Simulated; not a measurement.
# Ba2O4Cu2Sb2, PBE +U: a self-consistent calculation at fixed positions

Program: an electronic-structure code (development build), plane waves with its own PAW datasets. The cell is a known structure type with other elements put in, then strained and with its atoms displaced. It was generated, and needn't be a real material.

## Input

Lengths are in Å, energies in eV and positions fractional. Keys for the starting density, mixing and convergence are left out.

```yaml
crystal:
  lattice:
    - [5.648815, -0.161892, 0.018541]
    - [3.001454, -6.280402, -0.054505]
    - [-0.017479, -0.054977, -5.280029]
  atoms:
    - { symbol: Ba, position: [0.826882, 0.262357, 0.758315] }
    - { symbol: Ba, position: [0.181784, 0.716966, 0.223719] }
    - { symbol: O, position: [0.313343, 0.987498, 0.967026] }
    - { symbol: O, position: [0.746895, 0.977471, 0.526967] }
    - { symbol: O, position: [0.722088, 0.977728, 0.997838] }
    - { symbol: O, position: [0.283508, 0.994922, 0.501049] }
    - { symbol: Cu, position: [0.278115, 0.532823, 0.775224] }
    - { symbol: Cu, position: [0.775972, 0.493549, 0.223394] }
    - { symbol: Sb, position: [0.560875, 0.837544, 0.734158] }
    - { symbol: Sb, position: [0.38154, 0.142739, 0.277912] }
kpoints:
  mp_grid: { grid: [4, 3, 4], shift: [0.5, 0.0, 0.0] }
magnetization:
  spin_polarized: true
scf:
  occupations: { method: fermi_dirac }
hamiltonian:
  pseudopotentials: { kind: paw }
  xc: pbe
  hubbard:
    projectors: all-electron-ortho-atomic
    sites:
      - { species: Cu, l: d, u_eff: 2.44 }
      - { species: O, l: p, u_eff: 4.62 }
basis:
  ecutwfc: 420
```

## Result

- Free energy: -40379.4083 eV per cell, -4037.9408 eV per atom (its zero depends on the PAW datasets)
- Energy extrapolated to zero smearing: -40379.4073 eV per cell
- Valence electrons: 112
- k-points at the start of the run: 24
- Spin: collinear, with every site's spin moment under 0.01 μB

Electrons near each atom are the smooth valence density's integral over a sphere (radii in Å: Ba 1.40, O 0.95, Cu 1.40, Sb 1.40). The spheres may overlap, only waves up to 11 Å⁻¹ are summed, and the values aren't ionic charges.

| Atom | Electrons |
|---|---|
| Ba 1 | 7.46 |
| Ba 2 | 7.48 |
| O 3 | 5.92 |
| O 4 | 5.74 |
| O 5 | 5.71 |
| O 6 | 6.02 |
| Cu 7 | 18.41 |
| Cu 8 | 18.32 |
| Sb 9 | 13.94 |
| Sb 10 | 13.48 |

Long-wave Fourier components of the smooth valence density, as its integral over the cell times exp(-iG·r), in electrons:

| h k l | d, Å | Re | Im |
|---|---|---|---|
| 0 1 0 | 6.191 | 0.05 | 5.92 |
| 0 0 1 | 5.279 | 3.81 | 2.51 |
| 1 1 0 | 5.249 | -11.5 | -5.87 |
| 1 0 0 | 5.027 | -18.5 | -3.04 |
| 0 1 1 | 4.059 | -18.3 | 3.76 |
| 0 1 -1 | 3.976 | 4.13 | -0.23 |
| 1 1 1 | 3.726 | -14.3 | 9.88 |
| 1 1 -1 | 3.719 | 19.4 | -8.82 |
| 1 0 -1 | 3.668 | -10.9 | 8.31 |
| 1 0 1 | 3.613 | 12.9 | -6.63 |
| 1 2 0 | 3.426 | -22.2 | 0.44 |
| 1 -1 0 | 3.244 | -14.4 | 1.64 |
| 0 2 0 | 3.095 | 33.4 | -2.78 |
| 1 2 1 | 2.891 | 44.6 | -3.83 |

This state isn't known to be the ground state.
